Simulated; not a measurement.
# TiF6Pb2, PBE +U: a self-consistent calculation at fixed positions

Program: an electronic-structure code (development build), plane waves with its own PAW datasets. The cell is a known structure type with other elements put in, at an estimated volume. It was generated, and needn't be a real material.

## Input

Lengths are in Å, energies in eV and positions fractional. Keys for the starting density, mixing and convergence are left out.

```yaml
crystal:
  lattice:
    - [0.0, 4.100673, 4.100673]
    - [4.100673, 0.0, 4.100673]
    - [4.100673, 4.100673, 0.0]
  atoms:
    - { symbol: Ti, position: [0.0, 0.0, 0.0] }
    - { symbol: F, position: [0.79, 0.21, 0.21] }
    - { symbol: F, position: [0.21, 0.79, 0.21] }
    - { symbol: F, position: [0.21, 0.79, 0.79] }
    - { symbol: F, position: [0.79, 0.21, 0.79] }
    - { symbol: F, position: [0.21, 0.21, 0.79] }
    - { symbol: F, position: [0.79, 0.79, 0.21] }
    - { symbol: Pb, position: [0.25, 0.25, 0.25] }
    - { symbol: Pb, position: [0.75, 0.75, 0.75] }
kpoints:
  mp_grid: { grid: [4, 4, 4], shift: [0.0, 0.0, 0.0] }
magnetization:
  spin_polarized: true
scf:
  occupations: { method: fermi_dirac, width: 0.1035 }
hamiltonian:
  pseudopotentials: { kind: paw }
  xc: pbe
  hubbard:
    projectors: all-electron-ortho-atomic
    sites:
      - { species: Ti, l: d, u_eff: 3.26 }
      - { species: F, l: p, u_eff: 0.0 }
    v: [{ species: [Ti, F], l: [d, p], v: 0.26, r_cut: 2.067 }]
basis:
  ecutwfc: 420
```

## Result

- Free energy: -31162.1249 eV per cell, -3462.4583 eV per atom (its zero depends on the PAW datasets)
- Energy extrapolated to zero smearing: -31162.0506 eV per cell
- Valence electrons: 82
- k-points at the start of the run: 8
- Spin: collinear, with every site's spin moment under 0.01 μB

Electrons near each atom are the smooth valence density's integral over a sphere (radii in Å: Ti 1.40, F 0.96, Pb 1.40). The spheres may overlap, only waves up to 11 Å⁻¹ are summed, and the values aren't ionic charges.

| Atom | Electrons |
|---|---|
| Ti 1 | 15.19 |
| F 2 | 6.81 |
| F 3 | 6.81 |
| F 4 | 6.81 |
| F 5 | 6.81 |
| F 6 | 6.81 |
| F 7 | 6.81 |
| Pb 8 | 11.78 |
| Pb 9 | 11.78 |

Long-wave Fourier components of the smooth valence density, as its integral over the cell times exp(-iG·r), in electrons:

| h k l | d, Å | Re | Im |
|---|---|---|---|
| 0 0 1 | 4.735 | 18.7 | 0.00 |
| 0 1 0 | 4.735 | 18.7 | 0.00 |
| 1 0 0 | 4.735 | 18.7 | 0.00 |
| 1 1 1 | 4.735 | 18.7 | 0.00 |
| 0 1 1 | 4.101 | 3.46 | 0.00 |
| 1 0 1 | 4.101 | 3.46 | 0.00 |
| 1 1 0 | 4.101 | 3.46 | 0.00 |
| 0 1 -1 | 2.900 | 13.3 | 0.00 |
| 1 0 -1 | 2.900 | 13.3 | 0.00 |
| 1 1 2 | 2.900 | 13.3 | 0.00 |
| 1 -1 0 | 2.900 | 13.3 | 0.00 |
| 1 2 1 | 2.900 | 13.3 | 0.00 |
| 2 1 1 | 2.900 | 13.3 | 0.00 |
| 0 1 2 | 2.473 | 4.26 | 0.00 |

This state isn't known to be the ground state.
